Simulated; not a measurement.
# Ti2Si2, r2SCAN: a self-consistent calculation at fixed positions

Program: an electronic-structure code (development build), plane waves with its own PAW datasets. The cell is a known structure type with other elements put in, at an estimated volume. It was generated, and needn't be a real material.

## Input

Lengths are in Å, energies in eV and positions fractional. Keys for the starting density, mixing and convergence are left out.

```yaml
crystal:
  lattice:
    - [1.649094, 2.856313, 0.0]
    - [-1.649094, 2.856313, 0.0]
    - [0.0, 0.0, 5.496979]
  atoms:
    - { symbol: Ti, position: [0.0, 0.0, 0.0] }
    - { symbol: Ti, position: [0.0, 0.0, 0.5] }
    - { symbol: Si, position: [0.33333, 0.33334, 0.25] }
    - { symbol: Si, position: [0.66666, 0.66667, 0.75] }
kpoints:
  mp_grid: { grid: [6, 6, 4], shift: [0.0, 0.0, 0.5] }
magnetization:
  spin_polarized: false
scf:
  occupations: { method: gaussian, width: 0.1633 }
  lower_state_search: "off"
hamiltonian:
  pseudopotentials: { kind: paw }
  xc: r2scan
basis:
  ecutwfc: 500
```

## Result

- Free energy: -6285.6593 eV per cell, -1571.4148 eV per atom (its zero depends on the PAW datasets)
- Energy extrapolated to zero smearing: -6285.6494 eV per cell
- Valence electrons: 32
- k-points at the start of the run: 14
- Spin: not polarised

Electrons near each atom are the smooth valence density's integral over a sphere (radii in Å: Ti 1.40, Si 1.40). The spheres may overlap, only waves up to 11 Å⁻¹ are summed, and the values aren't ionic charges.

| Atom | Electrons |
|---|---|
| Ti 1 | 11.78 |
| Ti 2 | 11.78 |
| Si 3 | 4.20 |
| Si 4 | 4.20 |

Long-wave Fourier components of the smooth valence density, as its integral over the cell times exp(-iG·r), in electrons:

| h k l | d, Å | Re | Im |
|---|---|---|---|
| 1 1 0 | 2.856 | 13.2 | 0.00 |
| 0 1 0 | 2.856 | 13.2 | 0.00 |
| 1 0 0 | 2.856 | 13.2 | 0.00 |
| 0 0 2 | 2.748 | 11.7 | 0.00 |
| 1 1 1 | 2.535 | 1.10 | 0.00 |
| 1 1 -1 | 2.535 | -1.10 | 0.00 |
| 0 1 1 | 2.535 | -1.10 | 0.00 |
| 0 1 -1 | 2.535 | 1.10 | 0.00 |
| 1 0 1 | 2.535 | -1.10 | 0.00 |
| 1 0 -1 | 2.535 | 1.10 | 0.00 |
| 1 1 2 | 1.980 | 9.36 | 0.00 |
| 1 1 -2 | 1.980 | 9.36 | 0.00 |
| 0 1 2 | 1.980 | 9.36 | 0.00 |
| 0 1 -2 | 1.980 | 9.36 | 0.00 |

This state isn't known to be the ground state.
